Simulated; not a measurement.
# SrSn2P2, a composed functional: a self-consistent calculation at fixed positions

Program: an electronic-structure code (development build), plane waves with its own PAW datasets. The cell is a known structure type with other elements put in, at an estimated volume, with no exact symmetry. It was generated, and needn't be a real material.

## Input

Lengths are in Å, energies in eV and positions fractional. Keys for the starting density, mixing and convergence are left out.

```yaml
crystal:
  lattice:
    - [2.06618025, 3.50461392, 0.00716215]
    - [-2.0134326, 3.47415994, -0.01508998]
    - [0.02957157, -2.33595785, 8.49773917]
  atoms:
    - { symbol: Sr, position: [0.983891, 0.026315, 0.985717] }
    - { symbol: Sn, position: [0.220025, 0.20106, 0.622962] }
    - { symbol: Sn, position: [0.790972, 0.787509, 0.380345] }
    - { symbol: P, position: [0.403174, 0.386122, 0.224633] }
    - { symbol: P, position: [0.583254, 0.592871, 0.754257] }
kpoints:
  mp_grid: { grid: [5, 5, 2], shift: [0.5, 0.5, 0.5] }
magnetization:
  spin_polarized: false
scf:
  occupations: { method: fermi_dirac }
  lower_state_search: "off"
hamiltonian:
  pseudopotentials: { kind: paw }
  xc: { exchange: { rpw86: 0.24, pbe: 0.76 }, correlation: pbe }
basis:
  ecutwfc: 420
```

## Result

- Free energy: -17145.1600 eV per cell, -3429.0320 eV per atom (its zero depends on the PAW datasets)
- Energy extrapolated to zero smearing: -17145.1511 eV per cell
- Valence electrons: 48
- k-points at the start of the run: 25
- Spin: not polarised

Electrons near each atom are the smooth valence density's integral over a sphere (radii in Å: Sr 1.40, Sn 1.40, P 1.39). The spheres may overlap, only waves up to 11 Å⁻¹ are summed, and the values aren't ionic charges.

| Atom | Electrons |
|---|---|
| Sr 1 | 8.09 |
| Sn 2 | 12.33 |
| Sn 3 | 12.23 |
| P 4 | 4.51 |
| P 5 | 4.63 |

Long-wave Fourier components of the smooth valence density, as its integral over the cell times exp(-iG·r), in electrons:

| h k l | d, Å | Re | Im |
|---|---|---|---|
| 0 0 1 | 8.495 | -9.04 | 1.01 |
| 0 0 2 | 4.247 | 1.38 | 0.32 |
| 1 0 0 | 3.515 | 5.37 | 0.23 |
| 0 1 0 | 3.461 | 6.40 | -0.98 |
| 1 1 -1 | 3.458 | 6.62 | -0.95 |
| 1 0 -1 | 3.408 | -7.56 | 0.38 |
| 0 1 -1 | 3.383 | -7.80 | -2.03 |
| 1 1 0 | 3.363 | -8.90 | -0.23 |
| 1 0 1 | 3.109 | 10.8 | 0.27 |
| 1 1 -2 | 3.063 | 9.66 | -0.94 |
| 0 1 1 | 3.053 | 9.82 | -0.51 |
| 0 1 -2 | 2.899 | 22.7 | -0.83 |
| 1 0 -2 | 2.899 | 23.2 | -0.84 |
| 1 1 1 | 2.876 | 22.7 | 0.55 |

This state isn't known to be the ground state.
